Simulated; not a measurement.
# Zn12Sc, PBE: a self-consistent calculation at fixed positions

Program: an electronic-structure code (development build), plane waves with its own PAW datasets. The cell matches entry 1527690 of the Crystallography Open Database, at 1.021 times its volume per atom.

## Input

Lengths are in Å, energies in eV and positions fractional. Keys for the starting density, mixing and convergence are left out.

```yaml
crystal:
  lattice:
    - [0.0, 0.0, 5.175841]
    - [4.43773, -4.43773, 2.587921]
    - [4.43773, 4.43773, -2.587921]
  atoms:
    - { symbol: Zn, position: [0.5, 0.0, 0.5] }
    - { symbol: Zn, position: [0.5, 0.5, 0.0] }
    - { symbol: Zn, position: [0.0, 0.0, 0.5] }
    - { symbol: Zn, position: [0.0, 0.5, 0.0] }
    - { symbol: Sc, position: [0.0, 0.0, 0.0] }
    - { symbol: Zn, position: [0.0, 0.361, 0.361] }
    - { symbol: Zn, position: [0.361, 0.639, 0.361] }
    - { symbol: Zn, position: [0.0, 0.639, 0.639] }
    - { symbol: Zn, position: [0.639, 0.361, 0.639] }
    - { symbol: Zn, position: [0.5, 0.777, 0.777] }
    - { symbol: Zn, position: [0.277, 0.223, 0.777] }
    - { symbol: Zn, position: [0.5, 0.223, 0.223] }
    - { symbol: Zn, position: [0.723, 0.777, 0.223] }
kpoints:
  mp_grid: { grid: [4, 3, 3], shift: [0.0, 0.0, 0.0] }
magnetization:
  spin_polarized: false
scf:
  occupations: { method: fermi_dirac }
  lower_state_search: "off"
hamiltonian:
  pseudopotentials: { kind: paw }
  xc: pbe
basis:
  ecutwfc: 420
```

## Result

- Free energy: -41965.6024 eV per cell, -3228.1233 eV per atom (its zero depends on the PAW datasets)
- Energy extrapolated to zero smearing: -41965.5197 eV per cell
- Valence electrons: 155
- k-points at the start of the run: 14
- Spin: not polarised

Electrons near each atom are the smooth valence density's integral over a sphere (radii in Å: Zn 1.40, Sc 1.40). The spheres may overlap, only waves up to 11 Å⁻¹ are summed, and the values aren't ionic charges.

| Atom | Electrons |
|---|---|
| Zn 1 | 11.46 |
| Zn 2 | 11.46 |
| Zn 3 | 11.46 |
| Zn 4 | 11.46 |
| Sc 5 | 9.31 |
| Zn 6 | 11.29 |
| Zn 7 | 11.29 |
| Zn 8 | 11.29 |
| Zn 9 | 11.29 |
| Zn 10 | 11.38 |
| Zn 11 | 11.37 |
| Zn 12 | 11.38 |
| Zn 13 | 11.37 |

Long-wave Fourier components of the smooth valence density, as its integral over the cell times exp(-iG·r), in electrons:

| h k l | d, Å | Re | Im |
|---|---|---|---|
| 0 0 1 | 6.276 | -11.2 | 0.00 |
| 0 1 0 | 6.276 | -11.2 | 0.00 |
| 1 0 0 | 4.471 | -8.05 | 0.00 |
| 1 0 -1 | 4.471 | -8.05 | 0.00 |
| 1 1 0 | 4.471 | -8.05 | 0.00 |
| 1 1 -1 | 4.471 | -8.06 | 0.00 |
| 0 1 1 | 4.438 | -14.2 | 0.00 |
| 0 1 -1 | 4.438 | -14.2 | 0.00 |
| 1 2 0 | 3.150 | 5.74 | 0.00 |
| 1 0 1 | 3.150 | 5.76 | 0.00 |
| 1 0 -2 | 3.150 | 5.74 | 0.00 |
| 1 1 1 | 3.150 | 5.76 | 0.00 |
| 1 1 -2 | 3.150 | 5.74 | 0.00 |
| 1 2 -1 | 3.150 | 5.74 | 0.00 |

This state isn't known to be the ground state.
